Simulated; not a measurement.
# Se4In2Zn, r2SCAN: a self-consistent calculation at fixed positions

Program: an electronic-structure code (development build), plane waves with its own PAW datasets. The cell is strained, with displaced atoms. It was generated, and needn't be a real material.

## Input

Lengths are in Å, energies in eV and positions fractional. Keys for the starting density, mixing and convergence are left out.

```yaml
crystal:
  lattice:
    - [0.018334, 5.761243, 0.022988]
    - [5.663006, 0.018334, 0.079643]
    - [2.761041, 2.866805, -5.494989]
  atoms:
    - { symbol: Se, position: [0.355134, 0.400837, 0.776025] }
    - { symbol: Se, position: [0.615412, 0.093278, 0.244845] }
    - { symbol: Se, position: [0.891851, 0.870829, 0.73249] }
    - { symbol: Se, position: [0.167226, 0.633337, 0.234177] }
    - { symbol: In, position: [0.733294, 0.254524, 0.500232] }
    - { symbol: Zn, position: [0.945253, 0.976866, 0.061445] }
    - { symbol: In, position: [0.509189, 0.496998, 0.985626] }
kpoints:
  mp_grid: { grid: [4, 4, 3], shift: [0.5, 0.0, 0.5] }
magnetization:
  spin_polarized: false
scf:
  occupations: { method: fermi_dirac, width: 0.0212 }
  lower_state_search: "off"
hamiltonian:
  pseudopotentials: { kind: paw }
  xc: r2scan
basis:
  ecutwfc: 500
```

## Result

- Free energy: -36464.5399 eV per cell, -5209.2200 eV per atom (its zero depends on the PAW datasets)
- Energy extrapolated to zero smearing: -36464.5399 eV per cell
- Valence electrons: 102
- k-points at the start of the run: 24
- Spin: not polarised

Electrons near each atom are the smooth valence density's integral over a sphere (radii in Å: Se 1.40, In 1.40, Zn 1.40). The spheres may overlap, only waves up to 11 Å⁻¹ are summed, and the values aren't ionic charges.

| Atom | Electrons |
|---|---|
| Se 1 | 15.33 |
| Se 2 | 15.40 |
| Se 3 | 15.11 |
| Se 4 | 15.19 |
| In 5 | 11.48 |
| Zn 6 | 11.51 |
| In 7 | 11.96 |

Long-wave Fourier components of the smooth valence density, as the integral over the cell of the density times exp(-iG·r), in electrons:

| h k l | d, Å | Re | Im |
|---|---|---|---|
| 0 0 1 | 5.545 | 12.3 | -3.10 |
| 1 0 0 | 5.129 | -2.90 | 9.23 |
| 0 1 0 | 5.101 | 0.12 | -4.36 |
| 1 0 1 | 5.096 | -1.86 | -8.83 |
| 0 1 1 | 4.985 | -2.76 | 1.07 |
| 1 1 1 | 4.051 | 8.87 | 3.86 |
| 1 -1 0 | 4.025 | 9.11 | 6.40 |
| 1 1 0 | 3.312 | 26.1 | 49.9 |
| 1 -1 1 | 3.280 | 26.1 | 45.6 |
| 1 -1 -1 | 3.235 | 19.9 | -39.2 |
| 1 1 2 | 3.231 | 24.1 | -45.0 |
| 0 1 -1 | 3.136 | -3.36 | 14.5 |
| 1 0 -1 | 3.122 | -1.77 | -8.32 |
| 1 0 2 | 3.100 | 3.17 | 2.01 |

This state isn't known to be the ground state.
